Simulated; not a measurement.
# Os4C4O12, a composed functional +U: a self-consistent calculation at fixed positions

Program: an electronic-structure code (development build), plane waves with its own PAW datasets. The cell is disordered. It was generated, and needn't be a real material.

## Input

Lengths are in Å, energies in eV and positions fractional. Keys for the starting density, mixing and convergence are left out.

```yaml
crystal:
  lattice:
    - [6.304556, 0.994997, 0.747935]
    - [-1.031686, 5.58475, -0.730448]
    - [-0.75052, -1.093151, 6.238651]
  atoms:
    - { symbol: Os, position: [0.745203, 0.437088, 0.742474], spin: 2.0 }
    - { symbol: Os, position: [0.199446, 0.257062, 0.842235], spin: 2.0 }
    - { symbol: Os, position: [0.297633, 0.94594, 0.149901], spin: 2.0 }
    - { symbol: Os, position: [0.847974, 0.303679, 0.165126], spin: 2.0 }
    - { symbol: C, position: [0.074692, 0.430433, 0.523517] }
    - { symbol: C, position: [0.369632, 0.569505, 0.668979] }
    - { symbol: C, position: [0.862651, 0.003711, 0.697326] }
    - { symbol: C, position: [0.623452, 0.754412, 0.557785] }
    - { symbol: O, position: [0.227767, 0.386838, 0.248698] }
    - { symbol: O, position: [0.574489, 0.856615, 0.877006] }
    - { symbol: O, position: [0.516224, 0.483457, 0.308548] }
    - { symbol: O, position: [0.805064, 0.853623, 0.073878] }
    - { symbol: O, position: [0.092877, 0.75254, 0.767127] }
    - { symbol: O, position: [0.018783, 0.625492, 0.026808] }
    - { symbol: O, position: [0.062685, 0.068545, 0.461439] }
    - { symbol: O, position: [0.497725, 0.074556, 0.632199] }
    - { symbol: O, position: [0.575198, 0.19629, 0.39361] }
    - { symbol: O, position: [0.566029, 0.635549, 0.080448] }
    - { symbol: O, position: [0.777447, 0.955721, 0.384253] }
    - { symbol: O, position: [0.96188, 0.727259, 0.463265] }
kpoints:
  mp_grid: { grid: [3, 3, 3], shift: [0.5, 0.0, 0.0] }
magnetization:
  spin_polarized: true
scf:
  occupations: { method: cold, width: 0.0885 }
  lower_state_search: full
hamiltonian:
  pseudopotentials: { kind: paw }
  xc: { exchange: r2scan, correlation: pbe }
  hubbard: { projectors: atomic, sites: [{ species: Os, l: d, u_eff: 2.05 }] }
basis:
  ecutwfc: 500
```

## Result

- Free energy: -53326.6204 eV per cell, -2666.3310 eV per atom (its zero depends on the PAW datasets)
- Energy extrapolated to zero smearing: -53326.6202 eV per cell
- Valence electrons: 152
- k-points at the start of the run: 14
- Spin: collinear
- Total spin moment of the cell: about 1.6 μB

Electrons near each atom are the smooth valence density's integral over a sphere (radii in Å: Os 1.40, C 1.06, O 0.95). The spheres may overlap, only waves up to 11 Å⁻¹ are summed, and the values aren't ionic charges. The spin moments are the program's own, from other spheres that don't overlap.

| Atom | Electrons | Spin moment, μB |
|---|---|---|
| Os 1 | 14.11 | -2.51 |
| Os 2 | 14.07 | 2.57 |
| Os 3 | 13.91 | 2.98 |
| Os 4 | 14.03 | 2.70 |
| C 5 | 3.17 | 0.12 |
| C 6 | 3.08 | -0.16 |
| C 7 | 3.10 | 0.04 |
| C 8 | 3.11 | 0.10 |
| O 9 | 5.41 | -0.24 |
| O 10 | 5.40 | -0.02 |
| O 11 | 5.34 | -0.28 |
| O 12 | 5.31 | -1.10 |
| O 13 | 5.35 | -0.68 |
| O 14 | 5.44 | -0.44 |
| O 15 | 5.41 | -0.57 |
| O 16 | 5.39 | -0.50 |
| O 17 | 5.41 | -0.03 |
| O 18 | 5.36 | -0.25 |
| O 19 | 5.35 | -0.67 |
| O 20 | 5.37 | -0.64 |

Long-wave Fourier components of the smooth valence density, as its integral over the cell times exp(-iG·r), in electrons:

| h k l | d, Å | Re | Im |
|---|---|---|---|
| 1 0 0 | 6.416 | 6.53 | 8.06 |
| 0 0 1 | 6.135 | 7.33 | -2.81 |
| 0 1 0 | 5.505 | -1.50 | -8.10 |
| 0 1 -1 | 4.798 | -2.94 | 11.2 |
| 1 0 -1 | 4.527 | 1.47 | -8.22 |
| 1 0 1 | 4.346 | 1.95 | -5.59 |
| 1 -1 0 | 4.285 | 0.38 | -5.35 |
| 1 1 0 | 4.078 | -7.25 | -11.0 |
| 1 -1 1 | 3.864 | -0.06 | 6.14 |
| 1 1 -1 | 3.821 | -6.81 | -7.82 |
| 0 1 1 | 3.635 | -5.09 | -1.51 |
| 1 -1 -1 | 3.243 | -7.16 | -0.06 |
| 2 0 0 | 3.208 | -8.69 | -6.02 |
| 1 1 1 | 3.088 | -6.53 | -26.1 |

This state isn't known to be the ground state.
